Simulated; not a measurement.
# CaMg2As2P, r2SCAN: a self-consistent calculation at fixed positions

Program: an electronic-structure code (development build), plane waves with its own PAW datasets. The cell is a crystal's, with a point defect. It was generated, and needn't be a real material.

## Input

Lengths are in Å, energies in eV and positions fractional. Keys for the starting density, mixing and convergence are left out.

```yaml
crystal:
  lattice:
    - [2.232309, 3.858621, 0.005429]
    - [-2.171737, 3.82365, 0.082604]
    - [-0.126788, 0.0835, 7.392675]
  atoms:
    - { symbol: Ca, position: [0.975881, 0.028642, 0.992156] }
    - { symbol: Mg, position: [0.343553, 0.337057, 0.632785] }
    - { symbol: Mg, position: [0.680765, 0.649517, 0.36786] }
    - { symbol: As, position: [0.32551, 0.338165, 0.258906] }
    - { symbol: As, position: [0.671437, 0.665797, 0.733039] }
    - { symbol: P, position: [0.914421, 0.901957, 0.573085] }
kpoints:
  mp_grid: { grid: [5, 5, 3], shift: [0.0, 0.0, 0.5] }
magnetization:
  spin_polarized: false
scf:
  occupations: { method: cold, width: 0.0799 }
  lower_state_search: "off"
hamiltonian:
  pseudopotentials: { kind: paw }
  xc: r2scan
basis:
  ecutwfc: 500
```

## Result

- Free energy: -16165.2506 eV per cell, -2694.2084 eV per atom (its zero depends on the PAW datasets)
- Energy extrapolated to zero smearing: -16165.2506 eV per cell
- Valence electrons: 65
- k-points at the start of the run: 38
- Spin: not polarised

Electrons near each atom are the smooth valence density's integral over a sphere (radii in Å: Ca 1.40, Mg 1.40, As 1.40, P 1.39). The spheres may overlap, only waves up to 11 Å⁻¹ are summed, and the values aren't ionic charges.

| Atom | Electrons |
|---|---|
| Ca 1 | 8.35 |
| Mg 2 | 9.42 |
| Mg 3 | 9.09 |
| As 4 | 14.17 |
| As 5 | 14.44 |
| P 6 | 4.93 |

Long-wave Fourier components of the smooth valence density, as its integral over the cell times exp(-iG·r), in electrons:

| h k l | d, Å | Re | Im |
|---|---|---|---|
| 0 0 1 | 7.388 | -9.76 | 2.19 |
| 1 0 0 | 3.846 | -9.51 | 2.84 |
| 1 1 0 | 3.840 | -11.5 | 2.76 |
| 0 1 0 | 3.792 | -11.9 | 0.13 |
| 0 0 2 | 3.694 | -16.0 | -2.63 |
| 1 1 1 | 3.440 | 18.7 | -0.78 |
| 1 0 -1 | 3.438 | 20.4 | -1.36 |
| 0 1 1 | 3.432 | 0.77 | -0.79 |
| 1 0 1 | 3.385 | -0.23 | -0.70 |
| 1 1 -1 | 3.375 | 2.72 | -2.96 |
| 0 1 -1 | 3.318 | 20.6 | -4.28 |
| 0 1 2 | 2.703 | 8.02 | -0.70 |
| 1 1 2 | 2.693 | 25.9 | 0.56 |
| 1 0 -2 | 2.690 | 23.4 | 0.47 |

This state isn't known to be the ground state.
